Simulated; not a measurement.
# Rb2I6Pt, PBEsol with spin-orbit coupling: a self-consistent calculation at fixed positions

Program: an electronic-structure code (development build), plane waves with its own PAW datasets. The cell matches entry 7222602 of the Crystallography Open Database, at 0.980 times its volume per atom.

## Input

Lengths are in Å, energies in eV and positions fractional. Keys for the starting density, mixing and convergence are left out.

```yaml
crystal:
  lattice:
    - [0.0, 5.570586, 5.570586]
    - [5.570586, 0.0, 5.570586]
    - [5.570586, 5.570586, 0.0]
  atoms:
    - { symbol: Rb, position: [0.25, 0.25, 0.25] }
    - { symbol: Rb, position: [0.75, 0.75, 0.75] }
    - { symbol: I, position: [0.2392, 0.2392, 0.7608] }
    - { symbol: I, position: [0.7608, 0.7608, 0.2392] }
    - { symbol: I, position: [0.7608, 0.2392, 0.2392] }
    - { symbol: I, position: [0.2392, 0.7608, 0.7608] }
    - { symbol: I, position: [0.2392, 0.7608, 0.2392] }
    - { symbol: I, position: [0.7608, 0.2392, 0.7608] }
    - { symbol: Pt, position: [0.0, 0.0, 0.0] }
kpoints:
  mp_grid: { grid: [3, 3, 3], shift: [0.0, 0.0, 0.0] }
magnetization:
  noncollinear: true
  spin_orbit: true
scf:
  occupations: { method: fermi_dirac }
hamiltonian:
  pseudopotentials: { kind: paw_fr }
  xc: pbesol
basis:
  ecutwfc: 420
```

## Result

- Free energy: -63471.3299 eV per cell, -7052.3700 eV per atom (its zero depends on the PAW datasets)
- Energy extrapolated to zero smearing: -63471.3168 eV per cell
- Valence electrons: 138
- k-points at the start of the run: 4
- Spin: spinor wavefunctions, with every site's spin moment under 0.01 μB

Electrons near each atom are the smooth valence density's integral over a sphere (radii in Å: Rb 1.40, I 1.40, Pt 1.40). The spheres may overlap, only waves up to 11 Å⁻¹ are summed, and the values aren't ionic charges.

| Atom | Electrons |
|---|---|
| Rb 1 | 7.44 |
| Rb 2 | 7.44 |
| I 3 | 15.10 |
| I 4 | 15.10 |
| I 5 | 15.10 |
| I 6 | 15.10 |
| I 7 | 15.10 |
| I 8 | 15.10 |
| Pt 9 | 17.01 |

Long-wave Fourier components of the smooth valence density, as its integral over the cell times exp(-iG·r), in electrons:

| h k l | d, Å | Re | Im |
|---|---|---|---|
| 0 0 1 | 6.432 | 22.0 | 0.00 |
| 0 1 0 | 6.432 | 22.0 | 0.00 |
| 1 0 0 | 6.432 | 22.0 | 0.00 |
| 1 1 1 | 6.432 | 22.0 | 0.00 |
| 0 1 1 | 5.571 | 30.4 | 0.00 |
| 1 0 1 | 5.571 | 30.4 | 0.00 |
| 1 1 0 | 5.571 | 30.4 | 0.00 |
| 0 1 -1 | 3.939 | -0.26 | 0.00 |
| 1 0 -1 | 3.939 | -0.26 | 0.00 |
| 1 1 2 | 3.939 | -0.26 | 0.00 |
| 1 2 1 | 3.939 | -0.26 | 0.00 |
| 1 -1 0 | 3.939 | -0.26 | 0.00 |
| 2 1 1 | 3.939 | -0.26 | 0.00 |
| 0 1 2 | 3.359 | 10.4 | 0.00 |

This state isn't known to be the ground state.
